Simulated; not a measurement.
# K2, a composed functional: a self-consistent calculation at fixed positions

Program: an electronic-structure code (development build), plane waves with its own PAW datasets. The system is an isolated atom, molecule or cluster in a periodic box.

## Input

Lengths are in Å, energies in eV and positions fractional. Keys for the starting density, mixing and convergence are left out.

```yaml
crystal:
  lattice:
    - [12.177861, 0.0, 0.0]
    - [0.0, 12.177861, 0.0]
    - [0.0, 0.0, 12.177861]
  atoms:
    - { symbol: K, position: [0.5, 0.5, 0.35376415], spin: 2.0 }
    - { symbol: K, position: [0.5, 0.5, 0.64623585] }
kpoints:
  mp_grid: { grid: [1, 1, 1], shift: [0.0, 0.0, 0.0] }
magnetization:
  spin_polarized: true
scf:
  occupations: { method: fermi_dirac }
hamiltonian:
  pseudopotentials: { kind: paw }
  xc:
    exchange: { pbe: { weight: 1.0, kappa: 0.475, mu: 0.2513 } }
    correlation: lda
basis:
  ecutwfc: 420
```

## Result

- Free energy: -3118.5659 eV per cell, -1559.2830 eV per atom (its zero depends on the PAW datasets)
- Energy extrapolated to zero smearing: -3118.5619 eV per cell
- Valence electrons: 18
- k-points at the start of the run: 1
- Spin: collinear, with every site's spin moment under 0.01 μB

Electrons near each atom are the smooth valence density's integral over a sphere (radii in Å: K 1.40). The spheres may overlap, only waves up to 11 Å⁻¹ are summed, and the values aren't ionic charges.

| Atom | Electrons |
|---|---|
| K 1 | 7.80 |
| K 2 | 7.80 |

Long-wave Fourier components of the smooth valence density, as its integral over the cell times exp(-iG·r), in electrons:

| h k l | d, Å | Re | Im |
|---|---|---|---|
| 0 0 1 | 12.178 | -10.5 | 0.00 |
| 0 1 0 | 12.178 | -17.0 | 0.00 |
| 1 0 0 | 12.178 | -17.0 | 0.00 |
| 0 1 1 | 8.611 | 9.93 | 0.00 |
| 0 1 -1 | 8.611 | 9.93 | 0.00 |
| 1 0 1 | 8.611 | 9.93 | 0.00 |
| 1 0 -1 | 8.611 | 9.93 | 0.00 |
| 1 1 0 | 8.611 | 16.2 | 0.00 |
| 1 -1 0 | 8.611 | 16.2 | 0.00 |
| 1 1 1 | 7.031 | -9.47 | 0.00 |
| 1 1 -1 | 7.031 | -9.47 | 0.00 |
| 1 -1 1 | 7.031 | -9.47 | 0.00 |
| 1 -1 -1 | 7.031 | -9.47 | 0.00 |
| 0 0 2 | 6.089 | -3.62 | 0.00 |

This state isn't known to be the ground state.
